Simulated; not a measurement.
# Ni2F4, a composed functional: a self-consistent calculation at fixed positions

Program: an electronic-structure code (development build), plane waves with its own PAW datasets. The cell is a known structure type with other elements put in, at an estimated volume. It was generated, and needn't be a real material.

## Input

Lengths are in Å, energies in eV and positions fractional. Keys for the starting density, mixing and convergence are left out.

```yaml
crystal:
  lattice:
    - [4.734277, 0.0, 0.0]
    - [0.0, 4.734277, 0.0]
    - [0.0, 0.0, 3.206131]
  atoms:
    - { symbol: Ni, position: [0.0, 0.0, 0.0], spin: 2.0 }
    - { symbol: Ni, position: [0.5, 0.5, 0.5], spin: -2.0 }
    - { symbol: F, position: [0.306, 0.306, 0.0] }
    - { symbol: F, position: [0.194, 0.806, 0.5] }
    - { symbol: F, position: [0.694, 0.694, 0.0] }
    - { symbol: F, position: [0.806, 0.194, 0.5] }
kpoints:
  mp_grid: { grid: [4, 4, 6], shift: [0, 0, 0] }
magnetization:
  spin_polarized: true
scf:
  occupations: { method: fermi_dirac }
hamiltonian:
  pseudopotentials: { kind: paw }
  xc:
    exchange: hjs_pbesol
    correlation: pbesol
    exx: { coeff: 0.232, omega: 0.278 }
basis:
  ecutwfc: 420
```

## Result

- Free energy: -14836.7725 eV per cell, -2472.7954 eV per atom (its zero depends on the PAW datasets)
- Energy extrapolated to zero smearing: -14836.7725 eV per cell
- Valence electrons: 64
- k-points at the start of the run: 28
- Spin: collinear
- Total spin moment of the cell: about 0.0 μB

Electrons near each atom are the smooth valence density's integral over a sphere (radii in Å: Ni 1.38, F 0.96). The spheres may overlap, only waves up to 11 Å⁻¹ are summed, and the values aren't ionic charges. The spin moments are the program's own, from other spheres that don't overlap.

| Atom | Electrons | Spin moment, μB |
|---|---|---|
| Ni 1 | 17.32 | 1.76 |
| Ni 2 | 17.32 | -1.76 |
| F 3 | 6.75 | -0.03 |
| F 4 | 6.75 | 0.03 |
| F 5 | 6.75 | -0.03 |
| F 6 | 6.75 | 0.03 |

Long-wave Fourier components of the smooth valence density, as its integral over the cell times exp(-iG·r), in electrons:

| h k l | d, Å | Re | Im |
|---|---|---|---|
| 1 1 0 | 3.348 | 30.7 | 0.00 |
| 1 -1 0 | 3.348 | 30.7 | 0.00 |
| 0 1 1 | 2.655 | 18.2 | 0.00 |
| 0 1 -1 | 2.655 | 18.2 | 0.00 |
| 1 0 1 | 2.655 | 18.2 | 0.00 |
| 1 0 -1 | 2.655 | 18.2 | 0.00 |
| 0 2 0 | 2.367 | 9.42 | 0.00 |
| 2 0 0 | 2.367 | 9.42 | 0.00 |
| 1 1 1 | 2.316 | -16.2 | 0.00 |
| 1 1 -1 | 2.316 | -16.2 | 0.00 |
| 1 -1 1 | 2.316 | 16.2 | 0.00 |
| 1 -1 -1 | 2.316 | 16.2 | 0.00 |
| 1 2 0 | 2.117 | 10.3 | 0.00 |
| 1 -2 0 | 2.117 | -10.3 | 0.00 |

This state isn't known to be the ground state.
